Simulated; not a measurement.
# H4O8S2, PBEsol: a self-consistent calculation at fixed positions

Program: an electronic-structure code (development build), plane waves with its own PAW datasets. The cell is a crystal's, with a point defect. It was generated, and needn't be a real material.

## Input

Lengths are in Å, energies in eV and positions fractional. Keys for the starting density, mixing and convergence are left out.

```yaml
crystal:
  lattice:
    - [3.939149, 2.554167, 0.098842]
    - [3.930914, -2.540866, -0.259194]
    - [-0.745193, -3.14521, -8.574923]
  atoms:
    - { symbol: H, position: [0.343418, 0.807109, 0.851819] }
    - { symbol: O, position: [0.850308, 0.518122, 0.644102] }
    - { symbol: H, position: [0.659496, 0.198712, 0.143927] }
    - { symbol: H, position: [0.156774, 0.487972, 0.350943] }
    - { symbol: O, position: [0.603944, 0.909546, 0.824799] }
    - { symbol: O, position: [0.766319, 0.230011, 0.675197] }
    - { symbol: O, position: [0.39654, 0.092311, 0.174337] }
    - { symbol: O, position: [0.242449, 0.767811, 0.327337] }
    - { symbol: S, position: [0.830107, 0.918889, 0.750876] }
    - { symbol: S, position: [0.169077, 0.075937, 0.250748] }
    - { symbol: O, position: [0.171349, 0.75626, 0.880182] }
    - { symbol: O, position: [0.866433, 0.713484, 0.619432] }
    - { symbol: O, position: [0.842559, 0.243189, 0.126932] }
    - { symbol: H, position: [0.132663, 0.280654, 0.377338] }
kpoints:
  mp_grid: { grid: [5, 5, 2], shift: [0.5, 0.5, 0.5] }
magnetization:
  spin_polarized: false
scf:
  occupations: { method: gaussian, width: 0.1949 }
  lower_state_search: "off"
hamiltonian:
  pseudopotentials: { kind: paw }
  xc: pbesol
total_charge: 1
basis:
  ecutwfc: 420
```

## Result

- Free energy: -6297.4739 eV per cell, -449.8196 eV per atom (its zero depends on the PAW datasets)
- Energy extrapolated to zero smearing: -6297.4279 eV per cell
- Valence electrons: 63
- k-points at the start of the run: 25
- Spin: not polarised

Electrons near each atom are the smooth valence density's integral over a sphere (radii in Å: H 0.66, O 0.95, S 1.32). The spheres may overlap, only waves up to 11 Å⁻¹ are summed, and the values aren't ionic charges.

| Atom | Electrons |
|---|---|
| H 1 | 0.92 |
| O 2 | 7.26 |
| H 3 | 0.92 |
| H 4 | 0.54 |
| O 5 | 5.96 |
| O 6 | 6.16 |
| O 7 | 5.90 |
| O 8 | 6.06 |
| S 9 | 10.33 |
| S 10 | 10.07 |
| O 11 | 6.05 |
| O 12 | 7.29 |
| O 13 | 6.13 |
| H 14 | 0.68 |

Long-wave Fourier components of the smooth valence density, as its integral over the cell times exp(-iG·r), in electrons:

| h k l | d, Å | Re | Im |
|---|---|---|---|
| 0 0 1 | 8.347 | 0.52 | 6.89 |
| 1 0 -1 | 4.267 | 15.0 | -8.44 |
| 0 1 1 | 4.217 | -3.29 | -7.01 |
| 0 0 2 | 4.173 | -20.1 | -8.11 |
| 0 1 0 | 4.055 | 9.90 | 4.45 |
| 1 0 0 | 3.963 | 7.31 | 6.24 |
| 1 1 0 | 3.927 | 1.23 | -1.57 |
| 1 0 -2 | 3.654 | -19.6 | 4.47 |
| 1 1 -1 | 3.650 | 11.5 | 4.83 |
| 0 1 2 | 3.528 | -26.7 | 5.42 |
| 1 1 1 | 3.464 | -5.01 | -4.06 |
| 0 1 -1 | 3.260 | 17.0 | 0.62 |
| 1 0 1 | 3.145 | -21.8 | -0.80 |
| 1 1 -2 | 2.962 | 5.28 | -4.60 |

This state isn't known to be the ground state.
